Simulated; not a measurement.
# Ag2YIn, PBE: a self-consistent calculation at fixed positions

Program: an electronic-structure code (development build), plane waves with its own PAW datasets. The cell matches entry 1509655 of the Crystallography Open Database, at 1.043 times its volume per atom.

## Input

Lengths are in Å, energies in eV and positions fractional. Keys for the starting density, mixing and convergence are left out.

```yaml
crystal:
  lattice:
    - [0.0, 3.50625, 3.50625]
    - [3.50625, 0.0, 3.50625]
    - [3.50625, 3.50625, 0.0]
  atoms:
    - { symbol: Ag, position: [0.25, 0.25, 0.25] }
    - { symbol: Ag, position: [0.75, 0.75, 0.75] }
    - { symbol: "Y", position: [0.5, 0.5, 0.5] }
    - { symbol: In, position: [0.0, 0.0, 0.0] }
kpoints:
  mp_grid: { grid: [5, 5, 5], shift: [0.0, 0.0, 0.0] }
magnetization:
  spin_polarized: false
scf:
  occupations: { method: fermi_dirac }
  lower_state_search: "off"
hamiltonian:
  pseudopotentials: { kind: paw }
  xc: pbe
basis:
  ecutwfc: 420
```

## Result

- Free energy: -24629.1904 eV per cell, -6157.2976 eV per atom (its zero depends on the PAW datasets)
- Energy extrapolated to zero smearing: -24629.1665 eV per cell
- Valence electrons: 62
- k-points at the start of the run: 10
- Spin: not polarised

Electrons near each atom are the smooth valence density's integral over a sphere (radii in Å: Ag 1.40, Y 1.40, In 1.40). The spheres may overlap, only waves up to 11 Å⁻¹ are summed, and the values aren't ionic charges.

| Atom | Electrons |
|---|---|
| Ag 1 | 18.11 |
| Ag 2 | 18.11 |
| Y 3 | 8.86 |
| In 4 | 11.46 |

Long-wave Fourier components of the smooth valence density, as the integral over the cell of the density times exp(-iG·r), in electrons:

| h k l | d, Å | Re | Im |
|---|---|---|---|
| 1 1 1 | 4.049 | 2.46 | 0.00 |
| 0 0 1 | 4.049 | 2.46 | 0.00 |
| 0 1 0 | 4.049 | 2.46 | 0.00 |
| 1 0 0 | 4.049 | 2.46 | 0.00 |
| 0 1 1 | 3.506 | -13.2 | 0.00 |
| 1 0 1 | 3.506 | -13.2 | 0.00 |
| 1 1 0 | 3.506 | -13.2 | 0.00 |
| 0 1 -1 | 2.479 | 31.7 | 0.00 |
| 1 0 -1 | 2.479 | 31.7 | 0.00 |
| 1 1 2 | 2.479 | 31.7 | 0.00 |
| 1 2 1 | 2.479 | 31.7 | 0.00 |
| 1 -1 0 | 2.479 | 31.7 | 0.00 |
| 2 1 1 | 2.479 | 31.7 | 0.00 |
| 1 2 2 | 2.114 | 1.93 | 0.00 |

This state isn't known to be the ground state.
